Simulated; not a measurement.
# Na2Be2H5, r2SCAN: a self-consistent calculation at fixed positions

Program: an electronic-structure code (development build), plane waves with its own PAW datasets. The cell is a crystal's, with a point defect. It was generated, and needn't be a real material.

## Input

Lengths are in Å, energies in eV and positions fractional. Keys for the starting density, mixing and convergence are left out.

```yaml
crystal:
  lattice:
    - [3.305843, -0.008074, -3.206122]
    - [-0.032517, 3.275618, -0.024443]
    - [3.340871, -0.05696, 3.241149]
  atoms:
    - { symbol: Na, position: [0.984086, 0.50647, 0.498026] }
    - { symbol: Na, position: [0.494945, 0.489525, 0.948207] }
    - { symbol: Be, position: [0.9608, 0.998429, 0.018205] }
    - { symbol: Be, position: [0.509165, 0.001799, 0.499322] }
    - { symbol: H, position: [0.271182, 0.045132, 0.723102] }
    - { symbol: H, position: [0.772932, 0.000831, 0.214297] }
    - { symbol: H, position: [0.247379, 0.985256, 0.22582] }
    - { symbol: H, position: [0.801799, 0.951688, 0.753569] }
    - { symbol: H, position: [0.01904, 0.537594, 0.980162] }
kpoints:
  mp_grid: { grid: [4, 6, 4], shift: [0.0, 0.5, 0.5] }
magnetization:
  spin_polarized: false
scf:
  occupations: { method: fermi_dirac }
  lower_state_search: "off"
hamiltonian:
  pseudopotentials: { kind: paw }
  xc: r2scan
basis:
  ecutwfc: 500
```

## Result

- Free energy: -3242.6729 eV per cell, -360.2970 eV per atom (its zero depends on the PAW datasets)
- Energy extrapolated to zero smearing: -3242.6664 eV per cell
- Valence electrons: 27
- k-points at the start of the run: 48
- Spin: not polarised

Electrons near each atom are the smooth valence density's integral over a sphere (radii in Å: Na 1.40, Be 1.31, H 0.66). The spheres may overlap, only waves up to 11 Å⁻¹ are summed, and the values aren't ionic charges.

| Atom | Electrons |
|---|---|
| Na 1 | 8.49 |
| Na 2 | 8.50 |
| Be 3 | 2.58 |
| Be 4 | 1.83 |
| H 5 | 0.72 |
| H 6 | 0.80 |
| H 7 | 0.69 |
| H 8 | 0.73 |
| H 9 | 0.72 |

Long-wave Fourier components of the smooth valence density, as its integral over the cell times exp(-iG·r), in electrons:

| h k l | d, Å | Re | Im |
|---|---|---|---|
| 0 0 1 | 4.652 | 0.68 | 2.37 |
| 1 0 0 | 4.603 | 1.11 | 0.66 |
| 1 0 1 | 3.323 | -11.1 | -2.90 |
| 0 1 0 | 3.275 | -10.2 | 0.12 |
| 1 0 -1 | 3.223 | -11.3 | 1.70 |
| 0 1 -1 | 2.709 | -0.26 | 1.70 |
| 1 -1 0 | 2.672 | -0.02 | -1.23 |
| 1 1 0 | 2.665 | -0.71 | 0.69 |
| 0 1 1 | 2.647 | 0.07 | -2.49 |
| 1 -1 1 | 2.356 | 11.4 | 3.02 |
| 0 0 2 | 2.326 | 9.17 | 3.08 |
| 1 1 -1 | 2.314 | 11.5 | -0.03 |
| 1 1 1 | 2.310 | 10.9 | 2.80 |
| 2 0 0 | 2.301 | 10.2 | 2.33 |

This state isn't known to be the ground state.
